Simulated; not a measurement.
# I6PdRb2, PBE: a self-consistent calculation at fixed positions

Program: an electronic-structure code (development build), plane waves with its own PAW datasets. The cell is strained, with displaced atoms. It was generated, and needn't be a real material.

## Input

Lengths are in Å, energies in eV and positions fractional. Keys for the starting density, mixing and convergence are left out.

```yaml
crystal:
  lattice:
    - [0.002944, 5.759651, 5.761264]
    - [5.762885, -0.000846, 5.765054]
    - [5.760801, 5.761357, 0.001239]
  atoms:
    - { symbol: I, position: [0.716393, 0.289687, 0.232235] }
    - { symbol: I, position: [0.232159, 0.771374, 0.212784] }
    - { symbol: I, position: [0.206761, 0.784359, 0.772379] }
    - { symbol: I, position: [0.791362, 0.175369, 0.753315] }
    - { symbol: I, position: [0.220293, 0.254917, 0.760578] }
    - { symbol: I, position: [0.798281, 0.74163, 0.268881] }
    - { symbol: Pd, position: [0.013462, 0.024108, 0.989491] }
    - { symbol: Rb, position: [0.239124, 0.27551, 0.255291] }
    - { symbol: Rb, position: [0.721078, 0.779575, 0.766321] }
kpoints:
  mp_grid: { grid: [3, 3, 3], shift: [0.0, 0.0, 0.0] }
magnetization:
  spin_polarized: false
scf:
  occupations: { method: fermi_dirac }
  lower_state_search: "off"
hamiltonian:
  pseudopotentials: { kind: paw }
  xc: pbe
basis:
  ecutwfc: 420
```

## Result

- Free energy: -58590.9744 eV per cell, -6510.1083 eV per atom (its zero depends on the PAW datasets)
- Energy extrapolated to zero smearing: -58590.9224 eV per cell
- Valence electrons: 138
- k-points at the start of the run: 14
- Spin: not polarised

Electrons near each atom are the smooth valence density's integral over a sphere (radii in Å: I 1.40, Pd 1.40, Rb 1.40). The spheres may overlap, only waves up to 11 Å⁻¹ are summed, and the values aren't ionic charges.

| Atom | Electrons |
|---|---|
| I 1 | 15.04 |
| I 2 | 15.11 |
| I 3 | 15.06 |
| I 4 | 15.08 |
| I 5 | 15.12 |
| I 6 | 15.05 |
| Pd 7 | 17.32 |
| Rb 8 | 7.43 |
| Rb 9 | 7.44 |

Long-wave Fourier components of the smooth valence density, as its integral over the cell times exp(-iG·r), in electrons:

| h k l | d, Å | Re | Im |
|---|---|---|---|
| 0 1 0 | 6.655 | 23.3 | -0.91 |
| 1 1 1 | 6.654 | 25.7 | -3.69 |
| 0 0 1 | 6.652 | 23.5 | 1.39 |
| 1 0 0 | 6.649 | 29.1 | -2.00 |
| 1 1 0 | 5.763 | 30.7 | 1.25 |
| 1 0 1 | 5.761 | 30.0 | 0.31 |
| 0 1 1 | 5.760 | 30.6 | 14.4 |
| 1 2 1 | 4.076 | -2.52 | 10.0 |
| 0 1 -1 | 4.075 | 1.17 | -13.5 |
| 1 1 2 | 4.074 | 0.14 | -16.1 |
| 2 1 1 | 4.073 | 2.61 | 3.70 |
| 1 -1 0 | 4.073 | 4.59 | -3.61 |
| 1 0 -1 | 4.072 | 0.76 | -11.5 |
| 1 2 0 | 3.476 | 16.0 | -2.11 |

This state isn't known to be the ground state.
